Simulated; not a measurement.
# N3OCPH4, r2SCAN: a self-consistent calculation at fixed positions

Program: an electronic-structure code (development build), plane waves with its own PAW datasets. The system is an isolated atom, molecule or cluster in a periodic box.

## Input

Lengths are in Å, energies in eV and positions fractional. Keys for the starting density, mixing and convergence are left out.

```yaml
crystal:
  lattice:
    - [10.861111, 0.0, 0.0]
    - [0.0, 12.393636, 0.0]
    - [0.0, 0.0, 11.506967]
  atoms:
    - { symbol: "N", position: [0.632506721, 0.645045324, 0.552674016] }
    - { symbol: O, position: [0.62762675, 0.677948795, 0.653133173] }
    - { symbol: "N", position: [0.576801629, 0.53707847, 0.539193809] }
    - { symbol: C, position: [0.450305192, 0.545485611, 0.521466576] }
    - { symbol: "N", position: [0.383409375, 0.470055282, 0.479615032] }
    - { symbol: P, position: [0.451636516, 0.33636067, 0.423104638] }
    - { symbol: H, position: [0.62014794, 0.508282635, 0.440261027] }
    - { symbol: H, position: [0.402560394, 0.613209009, 0.54276454] }
    - { symbol: H, position: [0.540161159, 0.387473554, 0.360976151] }
    - { symbol: H, position: [0.367493279, 0.322051205, 0.346866827] }
kpoints:
  mp_grid: { grid: [1, 1, 1], shift: [0.0, 0.0, 0.0] }
magnetization:
  spin_polarized: false
scf:
  occupations: { method: fermi_dirac }
  lower_state_search: "off"
hamiltonian:
  pseudopotentials: { kind: paw }
  xc: r2scan
basis:
  ecutwfc: 500
```

## Result

- Free energy: -2791.2934 eV per cell, -279.1293 eV per atom (its zero depends on the PAW datasets)
- Energy extrapolated to zero smearing: -2791.2932 eV per cell
- Valence electrons: 34
- k-points at the start of the run: 1
- Spin: not polarised

Electrons near each atom are the smooth valence density's integral over a sphere (radii in Å: N 1.02, O 0.95, C 1.06, P 1.39, H 0.66). The spheres may overlap, only waves up to 11 Å⁻¹ are summed, and the values aren't ionic charges.

| Atom | Electrons |
|---|---|
| N 1 | 5.53 |
| O 2 | 5.91 |
| N 3 | 5.30 |
| C 4 | 5.09 |
| N 5 | 5.20 |
| P 6 | 5.14 |
| H 7 | 0.62 |
| H 8 | 0.97 |
| H 9 | 0.80 |
| H 10 | 0.87 |

Long-wave Fourier components of the smooth valence density, as its integral over the cell times exp(-iG·r), in electrons:

| h k l | d, Å | Re | Im |
|---|---|---|---|
| 0 1 0 | 12.394 | -24.0 | 5.60 |
| 0 0 1 | 11.507 | -28.4 | 3.85 |
| 1 0 0 | 10.861 | -26.2 | 3.81 |
| 0 1 1 | 8.433 | 12.0 | -6.03 |
| 0 1 -1 | 8.433 | 29.9 | -2.07 |
| 1 1 0 | 8.168 | 10.3 | -4.28 |
| 1 -1 0 | 8.168 | 27.4 | 2.05 |
| 1 0 1 | 7.898 | 16.0 | -4.38 |
| 1 0 -1 | 7.898 | 28.0 | 0.19 |
| 1 1 1 | 6.661 | -0.64 | 0.97 |
| 1 1 -1 | 6.661 | -19.8 | 4.28 |
| 1 -1 1 | 6.661 | -26.3 | 2.25 |
| 1 -1 -1 | 6.661 | -19.2 | -6.16 |
| 0 2 0 | 6.197 | 5.42 | -6.74 |

This state isn't known to be the ground state.
